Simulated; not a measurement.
# ZrIr3, PBE: a self-consistent calculation at fixed positions

Program: an electronic-structure code (development build), plane waves with its own PAW datasets. The cell matches entry 1537868 of the Crystallography Open Database, at 1.042 times its volume per atom.

## Input

Lengths are in Å, energies in eV and positions fractional. Keys for the starting density, mixing and convergence are left out.

```yaml
crystal:
  lattice:
    - [3.99752976, 0.0, 0.0]
    - [0.0, 3.99752976, 0.0]
    - [0.0, 0.0, 3.99752976]
  atoms:
    - { symbol: Zr, position: [0.0, 0.0, 0.0] }
    - { symbol: Ir, position: [0.0, 0.5, 0.5] }
    - { symbol: Ir, position: [0.5, 0.0, 0.5] }
    - { symbol: Ir, position: [0.5, 0.5, 0.0] }
kpoints:
  mp_grid: { grid: [5, 5, 5], shift: [0.5, 0.5, 0.5] }
magnetization:
  spin_polarized: false
scf:
  occupations: { method: methfessel_paxton, width: 0.2848 }
hamiltonian:
  pseudopotentials: { kind: paw }
  xc: pbe
basis:
  ecutwfc: 420
```

## Result

- Free energy: -39992.6315 eV per cell, -9998.1579 eV per atom (its zero depends on the PAW datasets)
- Energy extrapolated to zero smearing: -39992.6264 eV per cell
- Valence electrons: 63
- k-points at the start of the run: 10
- Spin: not polarised

Electrons near each atom are the smooth valence density's integral over a sphere (radii in Å: Zr 1.40, Ir 1.40). The spheres may overlap, only waves up to 11 Å⁻¹ are summed, and the values aren't ionic charges.

| Atom | Electrons |
|---|---|
| Zr 1 | 10.30 |
| Ir 2 | 16.04 |
| Ir 3 | 16.04 |
| Ir 4 | 16.04 |

Long-wave Fourier components of the smooth valence density, as its integral over the cell times exp(-iG·r), in electrons:

| h k l | d, Å | Re | Im |
|---|---|---|---|
| 0 0 1 | 3.998 | -4.58 | 0.00 |
| 0 1 0 | 3.998 | -4.58 | 0.00 |
| 1 0 0 | 3.998 | -4.58 | 0.00 |
| 0 1 1 | 2.827 | -3.85 | 0.00 |
| 0 1 -1 | 2.827 | -3.85 | 0.00 |
| 1 0 1 | 2.827 | -3.85 | 0.00 |
| 1 0 -1 | 2.827 | -3.85 | 0.00 |
| 1 1 0 | 2.827 | -3.85 | 0.00 |
| 1 -1 0 | 2.827 | -3.85 | 0.00 |
| 1 1 1 | 2.308 | 25.5 | 0.00 |
| 1 1 -1 | 2.308 | 25.5 | 0.00 |
| 1 -1 1 | 2.308 | 25.5 | 0.00 |
| 1 -1 -1 | 2.308 | 25.5 | 0.00 |
| 0 0 2 | 1.999 | 20.1 | 0.00 |

This state isn't known to be the ground state.
